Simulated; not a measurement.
# O4P4H2Li2, a composed functional: a self-consistent calculation at fixed positions

Program: an electronic-structure code (development build), plane waves with its own PAW datasets. The cell is a known structure type with other elements put in, at an estimated volume. It was generated, and needn't be a real material.

## Input

Lengths are in Å, energies in eV and positions fractional. Keys for the starting density, mixing and convergence are left out.

```yaml
crystal:
  lattice:
    - [3.766668, 0.0, 0.0]
    - [1.091513, 5.452599, 0.0]
    - [0.497184, 1.867102, 8.205926]
  atoms:
    - { symbol: O, position: [0.89721, 0.81525, 0.71909] }
    - { symbol: O, position: [0.10279, 0.18475, 0.28091] }
    - { symbol: O, position: [0.59625, 0.27147, 0.64509] }
    - { symbol: O, position: [0.40375, 0.72853, 0.35491] }
    - { symbol: P, position: [0.7996, 0.06094, 0.75257] }
    - { symbol: P, position: [0.2004, 0.93906, 0.24743] }
    - { symbol: P, position: [0.9194, 0.10644, 0.93227] }
    - { symbol: P, position: [0.0806, 0.89356, 0.06773] }
    - { symbol: H, position: [0.860289, 0.321404, 0.94742] }
    - { symbol: H, position: [0.139711, 0.678596, 0.05258] }
    - { symbol: Li, position: [0.4499, 0.6788, 0.6228] }
    - { symbol: Li, position: [0.5501, 0.3212, 0.3772] }
kpoints:
  mp_grid: { grid: [5, 4, 3], shift: [0.0, 0.5, 0.5] }
magnetization:
  spin_polarized: false
scf:
  occupations: { method: fermi_dirac, width: 0.066 }
  lower_state_search: "off"
hamiltonian:
  pseudopotentials: { kind: paw }
  xc: { exchange: { rpw86: 0.29, pbe: 0.71 }, correlation: pbe }
basis:
  ecutwfc: 420
```

## Result

- Free energy: -5740.0118 eV per cell, -478.3343 eV per atom (its zero depends on the PAW datasets)
- Energy extrapolated to zero smearing: -5739.9858 eV per cell
- Valence electrons: 52
- k-points at the start of the run: 30
- Spin: not polarised

Electrons near each atom are the smooth valence density's integral over a sphere (radii in Å: O 0.95, P 1.39, H 0.66, Li 1.40). The spheres may overlap, only waves up to 11 Å⁻¹ are summed, and the values aren't ionic charges.

| Atom | Electrons |
|---|---|
| O 1 | 5.95 |
| O 2 | 5.95 |
| O 3 | 5.97 |
| O 4 | 5.97 |
| P 5 | 9.19 |
| P 6 | 9.19 |
| P 7 | 7.13 |
| P 8 | 7.13 |
| H 9 | 0.94 |
| H 10 | 0.94 |
| Li 11 | 2.59 |
| Li 12 | 2.59 |

Long-wave Fourier components of the smooth valence density, as its integral over the cell times exp(-iG·r), in electrons:

| h k l | d, Å | Re | Im |
|---|---|---|---|
| 0 0 1 | 8.206 | -3.25 | 0.00 |
| 0 1 0 | 5.317 | 12.3 | 0.00 |
| 0 1 1 | 4.997 | 6.74 | 0.00 |
| 0 0 2 | 4.103 | -12.4 | 0.00 |
| 0 1 -1 | 4.069 | 4.94 | 0.00 |
| 1 0 0 | 3.693 | 3.28 | 0.00 |
| 0 1 2 | 3.665 | -4.77 | 0.00 |
| 1 0 1 | 3.386 | -3.72 | 0.00 |
| 1 0 -1 | 3.349 | 25.0 | 0.00 |
| 1 1 0 | 3.342 | 14.8 | 0.00 |
| 1 1 1 | 3.275 | -15.6 | 0.00 |
| 0 1 -2 | 2.947 | -4.78 | 0.00 |
| 1 1 -1 | 2.942 | 12.6 | 0.00 |
| 1 1 2 | 2.810 | 8.95 | 0.00 |

This state isn't known to be the ground state.
